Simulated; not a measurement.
# P2Pd2Nb8, a composed functional: a self-consistent calculation at fixed positions

Program: an electronic-structure code (development build), plane waves with its own PAW datasets. The cell is a known structure type with other elements put in, then strained and with its atoms displaced. It was generated, and needn't be a real material.

## Input

Lengths are in Å, energies in eV and positions fractional. Keys for the starting density, mixing and convergence are left out.

```yaml
crystal:
  lattice:
    - [6.396205, 0.002213, 0.00716]
    - [0.002213, 6.343529, -0.001768]
    - [0.005847, -0.001444, 5.172]
  atoms:
    - { symbol: P, position: [0.500584, 0.507945, 0.252996] }
    - { symbol: P, position: [0.499554, 0.505105, 0.735402] }
    - { symbol: Pd, position: [0.998835, 0.001011, 0.249805] }
    - { symbol: Pd, position: [0.008183, 0.979074, 0.745759] }
    - { symbol: Nb, position: [0.164033, 0.656674, 0.995301] }
    - { symbol: Nb, position: [0.334545, 0.142302, 0.982306] }
    - { symbol: Nb, position: [0.834449, 0.334099, 0.000784] }
    - { symbol: Nb, position: [0.652367, 0.825486, 7.4e-05] }
    - { symbol: Nb, position: [0.169347, 0.343778, 0.510222] }
    - { symbol: Nb, position: [0.33502, 0.828639, 0.513909] }
    - { symbol: Nb, position: [0.853311, 0.657667, 0.501122] }
    - { symbol: Nb, position: [0.669089, 0.146455, 0.509505] }
kpoints:
  mp_grid: { grid: [3, 3, 4], shift: [0.5, 0.5, 0.5] }
magnetization:
  spin_polarized: false
scf:
  occupations: { method: fermi_dirac, width: 0.0149 }
  lower_state_search: "off"
hamiltonian:
  pseudopotentials: { kind: paw }
  xc:
    exchange: { pbe: { weight: 1.0, kappa: 1.265, mu: 0.1117 } }
    correlation: pbesol
basis:
  ecutwfc: 420
```

## Result

- Free energy: -51187.1254 eV per cell, -4265.5938 eV per atom (its zero depends on the PAW datasets)
- Energy extrapolated to zero smearing: -51187.1205 eV per cell
- Valence electrons: 150
- k-points at the start of the run: 18
- Spin: not polarised

Electrons near each atom are the smooth valence density's integral over a sphere (radii in Å: P 1.39, Pd 1.40, Nb 1.40). The spheres may overlap, only waves up to 11 Å⁻¹ are summed, and the values aren't ionic charges.

| Atom | Electrons |
|---|---|
| P 1 | 4.84 |
| P 2 | 4.91 |
| Pd 3 | 17.77 |
| Pd 4 | 17.86 |
| Nb 5 | 11.31 |
| Nb 6 | 11.25 |
| Nb 7 | 11.23 |
| Nb 8 | 11.29 |
| Nb 9 | 11.28 |
| Nb 10 | 11.37 |
| Nb 11 | 11.30 |
| Nb 12 | 11.24 |

Long-wave Fourier components of the smooth valence density, as its integral over the cell times exp(-iG·r), in electrons:

| h k l | d, Å | Re | Im |
|---|---|---|---|
| 1 0 0 | 6.396 | 24.9 | -1.88 |
| 0 1 0 | 6.343 | 24.4 | 4.23 |
| 0 0 1 | 5.172 | -0.77 | 3.62 |
| 1 1 0 | 4.506 | 15.1 | 0.51 |
| 1 -1 0 | 4.503 | 12.6 | -0.95 |
| 1 0 1 | 4.026 | 1.19 | -0.47 |
| 1 0 -1 | 4.017 | -4.04 | 1.03 |
| 0 1 -1 | 4.010 | 1.58 | -0.81 |
| 0 1 1 | 4.007 | -0.81 | 0.61 |
| 1 1 1 | 3.399 | -1.46 | -4.47 |
| 1 -1 1 | 3.399 | 2.36 | -1.91 |
| 1 1 -1 | 3.395 | 0.69 | -2.76 |
| 1 -1 -1 | 3.393 | -3.30 | 0.13 |
| 2 0 0 | 3.198 | 2.22 | -0.62 |

This state isn't known to be the ground state.
